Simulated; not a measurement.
# GeSc, r2SCAN: a self-consistent calculation at fixed positions

Program: an electronic-structure code (development build), plane waves with its own PAW datasets. The cell is a known structure type with other elements put in, at an estimated volume. It was generated, and needn't be a real material.

## Input

Lengths are in Å, energies in eV and positions fractional. Keys for the starting density, mixing and convergence are left out.

```yaml
crystal:
  lattice:
    - [0.0, 2.629369, 2.629369]
    - [2.629369, 0.0, 2.629369]
    - [2.629369, 2.629369, 0.0]
  atoms:
    - { symbol: Ge, position: [0.5, 0.5, 0.5] }
    - { symbol: Sc, position: [0.0, 0.0, 0.0] }
kpoints:
  mp_grid: { grid: [6, 6, 6], shift: [0.0, 0.0, 0.0] }
magnetization:
  spin_polarized: false
scf:
  occupations: { method: fermi_dirac }
  lower_state_search: "off"
hamiltonian:
  pseudopotentials: { kind: paw }
  xc: r2scan
basis:
  ecutwfc: 500
```

## Result

- Free energy: -6444.5496 eV per cell, -3222.2748 eV per atom (its zero depends on the PAW datasets)
- Energy extrapolated to zero smearing: -6444.5323 eV per cell
- Valence electrons: 25
- k-points at the start of the run: 16
- Spin: not polarised

Electrons near each atom are the smooth valence density's integral over a sphere (radii in Å: Ge 1.40, Sc 1.40). The spheres may overlap, only waves up to 11 Å⁻¹ are summed, and the values aren't ionic charges.

| Atom | Electrons |
|---|---|
| Ge 1 | 13.39 |
| Sc 2 | 9.80 |

Long-wave Fourier components of the smooth valence density, as the integral over the cell of the density times exp(-iG·r), in electrons:

| h k l | d, Å | Re | Im |
|---|---|---|---|
| 0 0 1 | 3.036 | -3.41 | 0.00 |
| 0 1 0 | 3.036 | -3.41 | 0.00 |
| 1 0 0 | 3.036 | -3.41 | 0.00 |
| 1 1 1 | 3.036 | -3.41 | 0.00 |
| 0 1 1 | 2.629 | 14.5 | 0.00 |
| 1 0 1 | 2.629 | 14.5 | 0.00 |
| 1 1 0 | 2.629 | 14.5 | 0.00 |
| 0 1 -1 | 1.859 | 10.5 | 0.00 |
| 1 0 -1 | 1.859 | 10.5 | 0.00 |
| 1 1 2 | 1.859 | 10.5 | 0.00 |
| 1 2 1 | 1.859 | 10.5 | 0.00 |
| 1 -1 0 | 1.859 | 10.5 | 0.00 |
| 2 1 1 | 1.859 | 10.5 | 0.00 |
| 0 1 2 | 1.586 | -3.14 | 0.00 |

This state isn't known to be the ground state.
